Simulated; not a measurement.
# Se8Mg2Yb4, a composed functional: a self-consistent calculation at fixed positions

Program: an electronic-structure code (development build), plane waves with its own PAW datasets. The cell is a known structure type with other elements put in, at an estimated volume. It was generated, and needn't be a real material.

## Input

Lengths are in Å, energies in eV and positions fractional. Keys for the starting density, mixing and convergence are left out.

```yaml
crystal:
  lattice:
    - [0.0, 5.684787, 5.684787]
    - [5.684787, 0.0, 5.684787]
    - [5.684787, 5.684787, 0.0]
  atoms:
    - { symbol: Se, position: [0.383, 0.383, 0.383] }
    - { symbol: Se, position: [0.399, 0.867, 0.867] }
    - { symbol: Se, position: [0.383, 0.383, 0.851] }
    - { symbol: Se, position: [0.867, 0.399, 0.867] }
    - { symbol: Se, position: [0.851, 0.383, 0.383] }
    - { symbol: Se, position: [0.867, 0.867, 0.867] }
    - { symbol: Se, position: [0.383, 0.851, 0.383] }
    - { symbol: Se, position: [0.867, 0.867, 0.399] }
    - { symbol: Mg, position: [0.0, 0.0, 0.0] }
    - { symbol: Mg, position: [0.25, 0.25, 0.25] }
    - { symbol: Yb, position: [0.625, 0.625, 0.625] }
    - { symbol: Yb, position: [0.125, 0.625, 0.625] }
    - { symbol: Yb, position: [0.625, 0.625, 0.125] }
    - { symbol: Yb, position: [0.625, 0.125, 0.625] }
kpoints:
  mp_grid: { grid: [3, 3, 3], shift: [0.0, 0.0, 0.0] }
magnetization:
  spin_polarized: false
scf:
  occupations: { method: fermi_dirac, width: 0.0797 }
  lower_state_search: standard
hamiltonian:
  pseudopotentials: { kind: paw }
  xc: { exchange: r2scan, correlation: pbe }
basis:
  ecutwfc: 500
```

## Result

- Free energy: -102912.7957 eV per cell, -7350.9140 eV per atom (its zero depends on the PAW datasets)
- Energy extrapolated to zero smearing: -102912.5889 eV per cell
- Valence electrons: 244
- k-points at the start of the run: 4
- Spin: not polarised

Electrons near each atom are the smooth valence density's integral over a sphere (radii in Å: Se 1.40, Mg 1.40, Yb 1.40). The spheres may overlap, only waves up to 11 Å⁻¹ are summed, and the values aren't ionic charges.

| Atom | Electrons |
|---|---|
| Se 1 | 15.25 |
| Se 2 | 15.25 |
| Se 3 | 15.25 |
| Se 4 | 15.25 |
| Se 5 | 15.25 |
| Se 6 | 15.25 |
| Se 7 | 15.25 |
| Se 8 | 15.25 |
| Mg 9 | 8.88 |
| Mg 10 | 8.88 |
| Yb 11 | 22.03 |
| Yb 12 | 22.03 |
| Yb 13 | 22.03 |
| Yb 14 | 22.03 |

Long-wave Fourier components of the smooth valence density, as its integral over the cell times exp(-iG·r), in electrons:

| h k l | d, Å | Re | Im |
|---|---|---|---|
| 0 1 0 | 6.564 | -27.9 | 27.9 |
| 1 0 0 | 6.564 | -27.9 | 27.9 |
| 0 0 1 | 6.564 | -27.9 | 27.9 |
| 1 1 1 | 6.564 | -27.9 | -27.9 |
| 1 -1 0 | 4.020 | 16.6 | 0.00 |
| 0 1 -1 | 4.020 | 16.6 | 0.00 |
| 1 0 -1 | 4.020 | 16.6 | 0.00 |
| 1 2 1 | 4.020 | 16.6 | 0.00 |
| 2 1 1 | 4.020 | 16.6 | 0.00 |
| 1 1 2 | 4.020 | 16.6 | 0.00 |
| 1 -1 1 | 3.428 | 30.6 | -30.6 |
| 1 -1 -1 | 3.428 | 30.6 | 30.6 |
| 0 2 1 | 3.428 | 30.6 | 30.6 |
| 1 1 -1 | 3.428 | 30.6 | -30.6 |

This state isn't known to be the ground state.
